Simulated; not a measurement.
# Pt8Gd4, PBE: a self-consistent calculation at fixed positions

Program: an electronic-structure code (development build), plane waves with its own PAW datasets. The cell matches entry 1522996 of the Crystallography Open Database, at 0.988 times its volume per atom.

## Input

Lengths are in Å, energies in eV and positions fractional. Keys for the starting density, mixing and convergence are left out.

```yaml
crystal:
  lattice:
    - [3.80204479, 3.80204479, 7.60408957]
    - [7.60408957, 3.80204479, 3.80204479]
    - [3.80204479, 7.60408957, 3.80204479]
  atoms:
    - { symbol: Pt, position: [0.3125, 0.3125, 0.3125], spin: 0.0 }
    - { symbol: Pt, position: [0.8125, 0.8125, 0.8125], spin: 0.0 }
    - { symbol: Pt, position: [0.0625, 0.5625, 0.0625], spin: 0.0 }
    - { symbol: Pt, position: [0.5625, 0.0625, 0.5625], spin: 0.0 }
    - { symbol: Pt, position: [0.0625, 0.5625, 0.5625], spin: 0.0 }
    - { symbol: Pt, position: [0.5625, 0.0625, 0.0625], spin: 0.0 }
    - { symbol: Pt, position: [0.0625, 0.0625, 0.5625], spin: 0.0 }
    - { symbol: Pt, position: [0.5625, 0.5625, 0.0625], spin: 0.0 }
    - { symbol: Gd, position: [0.0, 0.0, 0.0], spin: 7.0 }
    - { symbol: Gd, position: [0.5, 0.5, 0.5], spin: -7.0 }
    - { symbol: Gd, position: [0.125, 0.125, 0.125], spin: 7.0 }
    - { symbol: Gd, position: [0.625, 0.625, 0.625], spin: -7.0 }
kpoints:
  mp_grid: { grid: [4, 4, 4], shift: [0.0, 0.0, 0.0] }
magnetization:
  spin_polarized: true
scf:
  occupations: { method: fermi_dirac }
  lower_state_search: "off"
hamiltonian:
  pseudopotentials: { kind: paw }
  xc: pbe
basis:
  ecutwfc: 420
```

## Result

- Free energy: -137526.0176 eV per cell, -11460.5015 eV per atom (its zero depends on the PAW datasets)
- Energy extrapolated to zero smearing: -137525.8986 eV per cell
- Valence electrons: 216
- k-points at the start of the run: 13
- Spin: collinear

Electrons near each atom are the smooth valence density's integral over a sphere (radii in Å: Pt 1.40, Gd 1.40). The spheres may overlap, only waves up to 11 Å⁻¹ are summed, and the values aren't ionic charges. The spin moments are the program's own, from other spheres that don't overlap.

| Atom | Electrons | Spin moment, μB |
|---|---|---|
| Pt 1 | 17.18 | 0.00 |
| Pt 2 | 17.18 | 0.00 |
| Pt 3 | 17.18 | 0.01 |
| Pt 4 | 17.18 | -0.01 |
| Pt 5 | 17.18 | -0.01 |
| Pt 6 | 17.18 | 0.01 |
| Pt 7 | 17.18 | 0.01 |
| Pt 8 | 17.18 | -0.01 |
| Gd 9 | 15.80 | 6.94 |
| Gd 10 | 15.80 | -6.94 |
| Gd 11 | 15.80 | 6.94 |
| Gd 12 | 15.80 | -6.94 |

Long-wave Fourier components of the smooth valence density, as its integral over the cell times exp(-iG·r), in electrons:

| h k l | d, Å | Re | Im |
|---|---|---|---|
| 2 2 2 | 4.390 | -12.9 | -12.9 |
| 1 1 0 | 4.390 | -12.9 | 12.9 |
| 0 1 1 | 4.390 | -12.9 | 12.9 |
| 1 0 1 | 4.390 | -12.9 | 12.9 |
| 3 3 2 | 2.688 | 37.3 | 0.00 |
| 2 3 3 | 2.688 | 37.3 | 0.00 |
| 3 2 3 | 2.688 | 37.3 | 0.00 |
| 0 1 -1 | 2.688 | 37.3 | 0.00 |
| 1 0 -1 | 2.688 | 37.3 | 0.00 |
| 1 -1 0 | 2.688 | 37.3 | 0.00 |
| 3 4 3 | 2.293 | 38.2 | -38.2 |
| 3 3 4 | 2.293 | 38.2 | -38.2 |
| 4 3 3 | 2.293 | 38.2 | -38.2 |
| 2 3 1 | 2.293 | 38.2 | 38.2 |

This state isn't known to be the ground state.
